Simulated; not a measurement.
# O6Sr2CuTe, PBE +U: a self-consistent calculation at fixed positions

Program: an electronic-structure code (development build), plane waves with its own PAW datasets. The cell is strained, with displaced atoms. It was generated, and needn't be a real material.

## Input

Lengths are in Å, energies in eV and positions fractional. Keys for the starting density, mixing and convergence are left out.

```yaml
crystal:
  lattice:
    - [0.030474, 5.313772, 0.05511]
    - [5.170083, 0.030474, -0.005926]
    - [2.604898, 2.629166, -4.085537]
  atoms:
    - { symbol: O, position: [0.194873, 0.277023, 0.03737] }
    - { symbol: O, position: [0.290787, 0.793051, 0.000424] }
    - { symbol: O, position: [0.781939, 0.669072, 0.003492] }
    - { symbol: O, position: [0.694868, 0.192802, 0.015284] }
    - { symbol: O, position: [0.294427, 0.278791, 0.468537] }
    - { symbol: O, position: [0.738455, 0.708635, 0.56318] }
    - { symbol: Sr, position: [0.733314, 0.269973, 0.483249] }
    - { symbol: Sr, position: [0.266322, 0.712002, 0.489101] }
    - { symbol: Cu, position: [0.99494, 0.011804, 0.002379] }
    - { symbol: Te, position: [0.539426, 0.51721, 0.973744] }
kpoints:
  mp_grid: { grid: [4, 4, 5], shift: [0.5, 0.5, 0.0] }
magnetization:
  spin_polarized: true
scf:
  occupations: { method: fermi_dirac, width: 0.0158 }
hamiltonian:
  pseudopotentials: { kind: paw }
  xc: pbe
  hubbard:
    projectors: all-electron-ortho-atomic
    sites: [{ species: Cu, l: d, u_eff: 1.34 }]
    double_counting: amf
basis:
  ecutwfc: 420
```

## Result

- Free energy: -24096.6935 eV per cell, -2409.6693 eV per atom (its zero depends on the PAW datasets)
- Energy extrapolated to zero smearing: -24096.6935 eV per cell
- Valence electrons: 91
- k-points at the start of the run: 40
- Spin: collinear
- Total spin moment of the cell: about 1.0 μB

Electrons near each atom are the smooth valence density's integral over a sphere (radii in Å: O 0.95, Sr 1.40, Cu 1.40, Te 1.40). The spheres may overlap, only waves up to 11 Å⁻¹ are summed, and the values aren't ionic charges. The spin moments are the program's own, from other spheres that don't overlap.

| Atom | Electrons | Spin moment, μB |
|---|---|---|
| O 1 | 5.76 | 0.10 |
| O 2 | 5.80 | 0.06 |
| O 3 | 6.09 | 0.03 |
| O 4 | 5.91 | 0.06 |
| O 5 | 5.77 | 0.04 |
| O 6 | 5.98 | 0.01 |
| Sr 7 | 8.22 | 0.00 |
| Sr 8 | 8.22 | 0.00 |
| Cu 9 | 19.31 | 0.64 |
| Te 10 | 16.86 | 0.01 |

Eigenvalues of the Hubbard occupation matrices (spin up; spin down):

- Cu 9 3d: 0.97 0.98 0.99 1.00 1.00; 0.40 0.96 0.99 1.00 1.00

Long-wave Fourier components of the smooth valence density, as its integral over the cell times exp(-iG·r), in electrons:

| h k l | d, Å | Re | Im |
|---|---|---|---|
| 1 0 0 | 4.505 | 1.37 | 3.57 |
| 1 0 1 | 4.420 | 4.09 | 1.58 |
| 0 1 1 | 4.381 | 4.14 | -1.91 |
| 0 1 0 | 4.371 | -0.26 | -0.73 |
| 0 0 1 | 4.109 | 25.5 | -0.36 |
| 1 1 1 | 3.727 | 23.1 | -7.07 |
| 1 -1 0 | 3.684 | 23.0 | -1.44 |
| 1 1 0 | 2.779 | 21.0 | -4.04 |
| 1 -1 -1 | 2.765 | 19.5 | -1.90 |
| 1 1 2 | 2.743 | 21.4 | 2.93 |
| 1 -1 1 | 2.721 | 20.9 | 2.41 |
| 2 0 1 | 2.656 | 22.5 | -4.27 |
| 0 2 1 | 2.585 | 24.1 | -2.90 |
| 1 0 -1 | 2.456 | 10.3 | 4.01 |

This state isn't known to be the ground state.
